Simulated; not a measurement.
# Y8Ce4, PBE: a self-consistent calculation at fixed positions

Program: an electronic-structure code (development build), plane waves with its own PAW datasets. The cell is a known structure type with other elements put in, at an estimated volume. It was generated, and needn't be a real material.

## Input

Lengths are in Å, energies in eV and positions fractional. Keys for the starting density, mixing and convergence are left out.

```yaml
crystal:
  lattice:
    - [2.53578422, 4.3921094, 0.0]
    - [-2.5357832, 4.3921094, 8.02174067]
    - [5.07156742, 0.0, 8.02174067]
  atoms:
    - { symbol: "Y", position: [0.273, 0.3937, 0.0603] }
    - { symbol: "Y", position: [0.773, 0.8937, 0.5603] }
    - { symbol: "Y", position: [0.02295, 0.31035, 0.64365] }
    - { symbol: "Y", position: [0.52295, 0.81035, 0.14365] }
    - { symbol: "Y", position: [0.477, 0.1897, 0.8563] }
    - { symbol: "Y", position: [0.977, 0.6897, 0.3563] }
    - { symbol: "Y", position: [0.22705, 0.10635, 0.43965] }
    - { symbol: "Y", position: [0.72705, 0.60635, 0.93965] }
    - { symbol: Ce, position: [0.375, 0.625, 0.625], spin: 1.0 }
    - { symbol: Ce, position: [0.875, 0.125, 0.125], spin: -1.0 }
    - { symbol: Ce, position: [0.125, 0.875, 0.875], spin: 1.0 }
    - { symbol: Ce, position: [0.625, 0.375, 0.375], spin: -1.0 }
kpoints:
  mp_grid: { grid: [4, 3, 3], shift: [0.0, 0.5, 0.5] }
magnetization:
  spin_polarized: true
scf:
  occupations: { method: fermi_dirac }
hamiltonian:
  pseudopotentials: { kind: paw }
  xc: pbe
basis:
  ecutwfc: 420
```

## Result

- Free energy: -57085.5248 eV per cell, -4757.1271 eV per atom (its zero depends on the PAW datasets)
- Energy extrapolated to zero smearing: -57085.0237 eV per cell
- Valence electrons: 136
- k-points at the start of the run: 19
- Spin: collinear
- Total spin moment of the cell: about 0.0 μB

Electrons near each atom are the smooth valence density's integral over a sphere (radii in Å: Y 1.40, Ce 1.40). The spheres may overlap, only waves up to 11 Å⁻¹ are summed, and the values aren't ionic charges. The spin moments are the program's own, from other spheres that don't overlap.

| Atom | Electrons | Spin moment, μB |
|---|---|---|
| Y 1 | 9.09 | -0.02 |
| Y 2 | 9.09 | 0.02 |
| Y 3 | 9.09 | -0.01 |
| Y 4 | 9.09 | 0.01 |
| Y 5 | 9.09 | -0.01 |
| Y 6 | 9.09 | 0.01 |
| Y 7 | 9.09 | -0.02 |
| Y 8 | 9.09 | 0.02 |
| Ce 9 | 9.39 | 0.52 |
| Ce 10 | 9.39 | -0.52 |
| Ce 11 | 9.39 | 0.52 |
| Ce 12 | 9.39 | -0.52 |

Long-wave Fourier components of the smooth valence density, as its integral over the cell times exp(-iG·r), in electrons:

| h k l | d, Å | Re | Im |
|---|---|---|---|
| 1 1 0 | 4.392 | -0.14 | 0.00 |
| 1 0 1 | 4.392 | -0.14 | 0.00 |
| 0 1 -1 | 4.392 | -0.16 | 0.01 |
| 0 2 2 | 4.011 | 19.6 | 0.00 |
| 1 2 1 | 3.853 | 13.2 | -0.01 |
| 1 0 -1 | 3.853 | -13.2 | 0.00 |
| 1 1 2 | 3.853 | -13.2 | -0.01 |
| 1 -1 0 | 3.853 | 13.2 | 0.00 |
| 0 0 2 | 3.853 | 13.2 | 0.00 |
| 0 2 0 | 3.853 | -13.2 | 0.00 |
| 1 3 2 | 2.962 | -34.6 | 0.01 |
| 1 -1 -2 | 2.962 | -34.7 | 0.00 |
| 1 2 3 | 2.962 | -34.6 | -0.01 |
| 1 -2 -1 | 2.962 | -34.7 | 0.00 |

This state isn't known to be the ground state. An open f shell has many self-consistent states, and a run often ends in a higher one.
